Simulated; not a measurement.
# Pb2SrLi2, r2SCAN: a self-consistent calculation at fixed positions

Program: an electronic-structure code (development build), plane waves with its own PAW datasets. The cell is a known structure type with other elements put in, at an estimated volume. It was generated, and needn't be a real material.

## Input

Lengths are in Å, energies in eV and positions fractional. Keys for the starting density, mixing and convergence are left out.

```yaml
crystal:
  lattice:
    - [0.0, 4.403779, 0.0]
    - [4.403779, 0.0, 0.0]
    - [2.201889, 2.201889, -5.524472]
  atoms:
    - { symbol: Pb, position: [0.378, 0.378, 0.244] }
    - { symbol: Pb, position: [0.622, 0.622, 0.756] }
    - { symbol: Sr, position: [0.0, 0.0, 0.0] }
    - { symbol: Li, position: [0.75, 0.25, 0.5] }
    - { symbol: Li, position: [0.25, 0.75, 0.5] }
kpoints:
  mp_grid: { grid: [5, 5, 3], shift: [0.0, 0.0, 0.0] }
magnetization:
  spin_polarized: false
scf:
  occupations: { method: tetrahedron }
  lower_state_search: "off"
hamiltonian:
  pseudopotentials: { kind: paw }
  xc: r2scan
basis:
  ecutwfc: 500
```

## Result

- Free energy: -27808.5851 eV per cell, -5561.7170 eV per atom (its zero depends on the PAW datasets)
- Valence electrons: 44
- k-points at the start of the run: 24
- Spin: not polarised

Electrons near each atom are the smooth valence density's integral over a sphere (radii in Å: Pb 1.40, Sr 1.40, Li 1.40). The spheres may overlap, only waves up to 11 Å⁻¹ are summed, and the values aren't ionic charges.

| Atom | Electrons |
|---|---|
| Pb 1 | 12.33 |
| Pb 2 | 12.33 |
| Sr 3 | 8.08 |
| Li 4 | 3.05 |
| Li 5 | 3.05 |

Long-wave Fourier components of the smooth valence density, as its integral over the cell times exp(-iG·r), in electrons:

| h k l | d, Å | Re | Im |
|---|---|---|---|
| 0 0 1 | 5.524 | 3.42 | 0.00 |
| 0 1 0 | 4.091 | -7.90 | 0.00 |
| 0 1 1 | 4.091 | -7.90 | 0.00 |
| 1 0 0 | 4.091 | -7.90 | 0.00 |
| 1 0 1 | 4.091 | -7.90 | 0.00 |
| 1 1 1 | 3.114 | 16.5 | 0.00 |
| 1 -1 0 | 3.114 | 16.5 | 0.00 |
| 0 1 2 | 2.825 | 13.7 | 0.00 |
| 0 1 -1 | 2.825 | 13.7 | 0.00 |
| 1 0 2 | 2.825 | 13.7 | 0.00 |
| 1 0 -1 | 2.825 | 13.7 | 0.00 |
| 0 0 2 | 2.762 | -5.91 | 0.00 |
| 1 1 0 | 2.713 | 8.06 | 0.00 |
| 1 1 2 | 2.713 | 8.04 | 0.00 |

This state isn't known to be the ground state.
